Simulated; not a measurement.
# Ba2CaWO6, BLYP: a self-consistent calculation at fixed positions

Program: an electronic-structure code (development build), plane waves with its own PAW datasets. The cell matches entry 1563079 of the Crystallography Open Database, at 0.970 times its volume per atom.

## Input

Lengths are in Å, energies in eV and positions fractional. Keys for the starting density, mixing and convergence are left out.

```yaml
crystal:
  lattice:
    - [0.0, 5.877996, 0.0]
    - [5.877996, 0.0, 0.0]
    - [2.938998, 2.938998, -4.158721]
  atoms:
    - { symbol: Ba, position: [0.75, 0.25, 0.5] }
    - { symbol: Ba, position: [0.25, 0.75, 0.5] }
    - { symbol: Ca, position: [0.0, 0.0, 0.0] }
    - { symbol: W, position: [0.5, 0.5, 0.0] }
    - { symbol: O, position: [0.2733, 0.2733, 0.4534] }
    - { symbol: O, position: [0.7267, 0.7267, 0.5466] }
    - { symbol: O, position: [0.2793, 0.26188, 0.0] }
    - { symbol: O, position: [0.26188, 0.7207, 0.0] }
    - { symbol: O, position: [0.7207, 0.73812, 0.0] }
    - { symbol: O, position: [0.73812, 0.2793, 0.0] }
kpoints:
  mp_grid: { grid: [4, 4, 4], shift: [0.0, 0.0, 0.0] }
magnetization:
  spin_polarized: false
scf:
  occupations: { method: fermi_dirac }
  lower_state_search: "off"
hamiltonian:
  pseudopotentials: { kind: paw }
  xc: blyp
basis:
  ecutwfc: 420
```

## Result

- Free energy: -27598.3778 eV per cell, -2759.8378 eV per atom (its zero depends on the PAW datasets)
- Energy extrapolated to zero smearing: -27598.3778 eV per cell
- Valence electrons: 80
- k-points at the start of the run: 14
- Spin: not polarised

Electrons near each atom are the smooth valence density's integral over a sphere (radii in Å: Ba 1.40, Ca 1.40, W 1.40, O 0.95). The spheres may overlap, only waves up to 11 Å⁻¹ are summed, and the values aren't ionic charges.

| Atom | Electrons |
|---|---|
| Ba 1 | 7.37 |
| Ba 2 | 7.37 |
| Ca 3 | 8.87 |
| W 4 | 13.74 |
| O 5 | 5.79 |
| O 6 | 5.79 |
| O 7 | 5.78 |
| O 8 | 5.78 |
| O 9 | 5.78 |
| O 10 | 5.78 |

Long-wave Fourier components of the smooth valence density, as the integral over the cell of the density times exp(-iG·r), in electrons:

| h k l | d, Å | Re | Im |
|---|---|---|---|
| 0 1 0 | 4.800 | -7.06 | 0.00 |
| 0 1 1 | 4.800 | -7.06 | 0.00 |
| 1 0 0 | 4.800 | -7.06 | 0.00 |
| 1 0 1 | 4.800 | -7.06 | 0.00 |
| 0 0 1 | 4.159 | 16.7 | 0.00 |
| 1 1 1 | 4.156 | 16.5 | 0.00 |
| 1 -1 0 | 4.156 | 16.5 | 0.00 |
| 1 1 0 | 2.940 | 10.8 | 0.00 |
| 1 1 2 | 2.940 | 10.8 | 0.00 |
| 1 -1 1 | 2.940 | 10.8 | 0.00 |
| 1 -1 -1 | 2.940 | 10.8 | 0.00 |
| 0 2 1 | 2.939 | 10.8 | 0.00 |
| 2 0 1 | 2.939 | 10.8 | 0.00 |
| 0 1 2 | 2.507 | 0.47 | 0.00 |

This state isn't known to be the ground state.
